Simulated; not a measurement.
# O3CrCa, a composed functional: a self-consistent calculation at fixed positions

Program: an electronic-structure code (development build), plane waves with its own PAW datasets. The cell is a known structure type with other elements put in, at an estimated volume. It was generated, and needn't be a real material.

## Input

Lengths are in Å, energies in eV and positions fractional. Keys for the starting density, mixing and convergence are left out.

```yaml
crystal:
  lattice:
    - [3.902025, 0.0, 0.0]
    - [0.0, 3.902025, 0.0]
    - [0.0, 0.0, 3.902025]
  atoms:
    - { symbol: O, position: [0.5, 0.5, 0.0] }
    - { symbol: O, position: [0.0, 0.5, 0.5] }
    - { symbol: O, position: [0.5, 0.0, 0.5] }
    - { symbol: Cr, position: [0.5, 0.5, 0.5], spin: 3.0 }
    - { symbol: Ca, position: [0.0, 0.0, 0.0] }
kpoints:
  mp_grid: { grid: [3, 3, 3], shift: [0, 0, 0] }
magnetization:
  spin_polarized: true
scf:
  occupations: { method: fermi_dirac }
hamiltonian:
  pseudopotentials: { kind: paw }
  xc: { exchange: pbe, correlation: pbe, exx: { coeff: 0.156 } }
basis:
  ecutwfc: 420
```

## Result

The hybrid ran on the mesh above. Its free energy and density were then corrected to a 5×5×5 mesh, by adding the change that a PBE run showed between the two meshes.

- Free energy: -6900.6067 eV per cell, -1380.1213 eV per atom (its zero depends on the PAW datasets)
- Valence electrons: 42
- Spin: collinear
- Total spin moment of the cell: about 2.0 μB

Electrons near each atom are the smooth valence density's integral over a sphere (radii in Å: O 0.95, Cr 1.40, Ca 1.40). The spheres may overlap, only waves up to 11 Å⁻¹ are summed, and the values aren't ionic charges. The spin moments are the program's own, from other spheres that don't overlap.

| Atom | Electrons | Spin moment, μB |
|---|---|---|
| O 1 | 5.69 | -0.01 |
| O 2 | 5.69 | -0.01 |
| O 3 | 5.69 | -0.01 |
| Cr 4 | 14.19 | 1.72 |
| Ca 5 | 8.28 | 0.00 |

Long-wave Fourier components of the smooth valence density, as the integral over the cell of the density times exp(-iG·r), in electrons:

| h k l | d, Å | Re | Im |
|---|---|---|---|
| 0 0 1 | 3.902 | -8.96 | 0.00 |
| 0 1 0 | 3.902 | -8.96 | 0.00 |
| 1 0 0 | 3.902 | -8.96 | 0.00 |
| 0 1 1 | 2.759 | 9.58 | 0.00 |
| 0 1 -1 | 2.759 | 9.50 | 0.00 |
| 1 0 1 | 2.759 | 9.50 | 0.00 |
| 1 0 -1 | 2.759 | 9.58 | 0.00 |
| 1 1 0 | 2.759 | 9.50 | 0.00 |
| 1 -1 0 | 2.759 | 9.58 | 0.00 |
| 1 1 1 | 2.253 | 7.39 | 0.00 |
| 1 1 -1 | 2.253 | 7.39 | 0.00 |
| 1 -1 1 | 2.253 | 7.39 | 0.00 |
| 1 -1 -1 | 2.253 | 7.39 | 0.00 |
| 0 0 2 | 1.951 | 18.5 | 0.00 |

This state isn't known to be the ground state. The atoms' spin moments are those before the correction to the finer mesh. A hybrid can settle in a wrong state on a partly filled d or f shell, so these values are doubtful.
